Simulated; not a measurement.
# SrCd2Sb2, PBE: a self-consistent calculation at fixed positions

Program: an electronic-structure code (development build), plane waves with its own PAW datasets. The cell is strained, with displaced atoms. It was generated, and needn't be a real material.

## Input

Lengths are in Å, energies in eV and positions fractional. Keys for the starting density, mixing and convergence are left out.

```yaml
crystal:
  lattice:
    - [2.411741, 4.108925, 0.038397]
    - [-2.424039, 4.116025, 0.044638]
    - [-0.010367, 0.079632, 8.185514]
  atoms:
    - { symbol: Sr, position: [0.013215, 0.027996, 0.988817] }
    - { symbol: Cd, position: [0.300997, 0.340334, 0.618826] }
    - { symbol: Cd, position: [0.71291, 0.609305, 0.360121] }
    - { symbol: Sb, position: [0.331513, 0.334039, 0.20125] }
    - { symbol: Sb, position: [0.697851, 0.628599, 0.756491] }
kpoints:
  mp_grid: { grid: [4, 4, 3], shift: [0.0, 0.5, 0.0] }
magnetization:
  spin_polarized: false
scf:
  occupations: { method: fermi_dirac, width: 0.0721 }
  lower_state_search: "off"
hamiltonian:
  pseudopotentials: { kind: paw }
  xc: pbe
basis:
  ecutwfc: 420
```

## Result

- Free energy: -33024.0862 eV per cell, -6604.8172 eV per atom (its zero depends on the PAW datasets)
- Energy extrapolated to zero smearing: -33024.0859 eV per cell
- Valence electrons: 80
- k-points at the start of the run: 24
- Spin: not polarised

Electrons near each atom are the smooth valence density's integral over a sphere (radii in Å: Sr 1.40, Cd 1.40, Sb 1.40). The spheres may overlap, only waves up to 11 Å⁻¹ are summed, and the values aren't ionic charges.

| Atom | Electrons |
|---|---|
| Sr 1 | 8.05 |
| Cd 2 | 18.63 |
| Cd 3 | 18.60 |
| Sb 4 | 13.15 |
| Sb 5 | 13.16 |

Long-wave Fourier components of the smooth valence density, as its integral over the cell times exp(-iG·r), in electrons:

| h k l | d, Å | Re | Im |
|---|---|---|---|
| 0 0 1 | 8.184 | -12.3 | -0.48 |
| 0 1 0 | 4.174 | -28.1 | -6.04 |
| 1 0 0 | 4.163 | -11.5 | 0.70 |
| 1 1 0 | 4.112 | -21.7 | -3.81 |
| 0 0 2 | 4.092 | -15.7 | -4.84 |
| 0 1 1 | 3.737 | 17.3 | 1.51 |
| 1 0 1 | 3.723 | 12.4 | -0.30 |
| 1 1 1 | 3.704 | 14.3 | 0.16 |
| 0 1 -1 | 3.700 | 17.0 | -1.86 |
| 1 0 -1 | 3.699 | 7.05 | -3.03 |
| 1 1 -1 | 3.645 | 15.5 | 1.69 |
| 0 1 2 | 2.940 | -8.76 | -3.64 |
| 1 0 2 | 2.930 | -19.2 | -1.74 |
| 1 1 2 | 2.930 | 39.4 | 8.89 |

This state isn't known to be the ground state.
